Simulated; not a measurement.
# Cd2Sb2CaHg, PBE: a self-consistent calculation at fixed positions

Program: an electronic-structure code (development build), plane waves with its own PAW datasets. The cell is a crystal's, with a point defect. It was generated, and needn't be a real material.

## Input

Lengths are in Å, energies in eV and positions fractional. Keys for the starting density, mixing and convergence are left out.

```yaml
crystal:
  lattice:
    - [2.469505, 4.275552, -0.012601]
    - [-2.521415, 4.305522, -0.030213]
    - [0.028781, -0.040394, 8.223181]
  atoms:
    - { symbol: Cd, position: [0.306514, 0.298972, 0.628283] }
    - { symbol: Cd, position: [0.695736, 0.641489, 0.364828] }
    - { symbol: Sb, position: [0.345683, 0.330061, 0.245649] }
    - { symbol: Sb, position: [0.684489, 0.655558, 0.737015] }
    - { symbol: Ca, position: [0.986422, 0.992992, 0.99438] }
    - { symbol: Hg, position: [0.984516, 0.042102, 0.60297] }
kpoints:
  mp_grid: { grid: [4, 4, 3], shift: [0.0, 0.0, 0.0] }
magnetization:
  spin_polarized: false
scf:
  occupations: { method: fermi_dirac }
  lower_state_search: "off"
hamiltonian:
  pseudopotentials: { kind: paw }
  xc: pbe
basis:
  ecutwfc: 420
```

## Result

- Free energy: -45108.5871 eV per cell, -7518.0979 eV per atom (its zero depends on the PAW datasets)
- Energy extrapolated to zero smearing: -45108.5499 eV per cell
- Valence electrons: 100
- k-points at the start of the run: 26
- Spin: not polarised

Electrons near each atom are the smooth valence density's integral over a sphere (radii in Å: Cd 1.40, Sb 1.40, Ca 1.40, Hg 1.40). The spheres may overlap, only waves up to 11 Å⁻¹ are summed, and the values aren't ionic charges.

| Atom | Electrons |
|---|---|
| Cd 1 | 18.84 |
| Cd 2 | 18.63 |
| Sb 3 | 13.07 |
| Sb 4 | 13.14 |
| Ca 5 | 8.27 |
| Hg 6 | 18.73 |

Long-wave Fourier components of the smooth valence density, as its integral over the cell times exp(-iG·r), in electrons:

| h k l | d, Å | Re | Im |
|---|---|---|---|
| 0 0 1 | 8.223 | -32.1 | 10.9 |
| 0 1 0 | 4.337 | -4.74 | -7.21 |
| 1 0 0 | 4.292 | 0.62 | 3.20 |
| 1 1 0 | 4.290 | -9.92 | -4.94 |
| 0 0 2 | 4.111 | -13.6 | -16.7 |
| 0 1 -1 | 3.853 | 1.30 | -7.35 |
| 1 1 -1 | 3.819 | 5.76 | 0.56 |
| 0 1 1 | 3.818 | 8.98 | 16.6 |
| 1 0 1 | 3.806 | 4.10 | 9.68 |
| 1 0 -1 | 3.803 | 0.00 | -12.0 |
| 1 1 1 | 3.788 | 11.9 | 11.3 |
| 0 1 -2 | 3.000 | 44.8 | 13.5 |
| 1 1 -2 | 2.983 | 2.03 | 7.50 |
| 1 0 2 | 2.970 | -4.96 | -11.4 |

This state isn't known to be the ground state.
